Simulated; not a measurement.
# Br4Tl4, r2SCAN: a self-consistent calculation at fixed positions

Program: an electronic-structure code (development build), plane waves with its own PAW datasets. The cell is a crystal's, with a point defect. It was generated, and needn't be a real material.

## Input

Lengths are in Å, energies in eV and positions fractional. Keys for the starting density, mixing and convergence are left out.

```yaml
crystal:
  lattice:
    - [3.979111, 4.00054, -4.128425]
    - [-4.009469, 4.018365, 4.115892]
    - [3.961555, -0.021445, 4.089422]
  atoms:
    - { symbol: Br, position: [0.008429, 0.998432, 0.987918] }
    - { symbol: Tl, position: [0.495729, 0.499413, 0.00192] }
    - { symbol: Tl, position: [0.768299, 0.250083, 0.48649] }
    - { symbol: Tl, position: [0.23071, 0.747729, 0.473388] }
    - { symbol: Br, position: [0.244632, 0.243701, 0.506094] }
    - { symbol: Tl, position: [0.766591, 0.746334, 0.502881] }
    - { symbol: Br, position: [0.488299, 0.986458, 0.975755] }
    - { symbol: Br, position: [0.016511, 0.512599, 0.015978] }
kpoints:
  mp_grid: { grid: [3, 3, 3], shift: [0.0, 0.5, 0.0] }
magnetization:
  spin_polarized: false
scf:
  occupations: { method: fermi_dirac }
  lower_state_search: "off"
hamiltonian:
  pseudopotentials: { kind: paw }
  xc: r2scan
basis:
  ecutwfc: 500
```

## Result

- Free energy: -57010.7847 eV per cell, -7126.3481 eV per atom (its zero depends on the PAW datasets)
- Energy extrapolated to zero smearing: -57010.7554 eV per cell
- Valence electrons: 80
- k-points at the start of the run: 14
- Spin: not polarised

Electrons near each atom are the smooth valence density's integral over a sphere (radii in Å: Br 1.40, Tl 1.40). The spheres may overlap, only waves up to 11 Å⁻¹ are summed, and the values aren't ionic charges.

| Atom | Electrons |
|---|---|
| Br 1 | 6.00 |
| Tl 2 | 11.10 |
| Tl 3 | 11.10 |
| Tl 4 | 11.12 |
| Br 5 | 6.02 |
| Tl 6 | 11.12 |
| Br 7 | 6.02 |
| Br 8 | 6.05 |

Long-wave Fourier components of the smooth valence density, as its integral over the cell times exp(-iG·r), in electrons:

| h k l | d, Å | Re | Im |
|---|---|---|---|
| 0 1 0 | 6.583 | -5.22 | 6.05 |
| 1 0 0 | 6.562 | -1.11 | 3.34 |
| 1 -1 0 | 5.737 | 0.02 | -1.20 |
| 0 0 1 | 5.691 | -9.54 | -1.65 |
| 1 0 -1 | 4.352 | -7.04 | -4.84 |
| 0 1 1 | 4.331 | -3.61 | -1.93 |
| 0 1 -1 | 4.280 | -5.04 | -5.30 |
| 1 0 1 | 4.248 | -8.37 | -6.71 |
| 1 -1 -1 | 4.106 | 8.87 | -1.32 |
| 1 1 0 | 4.009 | 8.91 | 0.79 |
| 1 -1 1 | 3.978 | 8.74 | 3.67 |
| 1 -2 0 | 3.457 | -6.96 | -4.00 |
| 2 -1 0 | 3.448 | -5.94 | 3.95 |
| 0 2 0 | 3.292 | -8.51 | -0.64 |

This state isn't known to be the ground state.
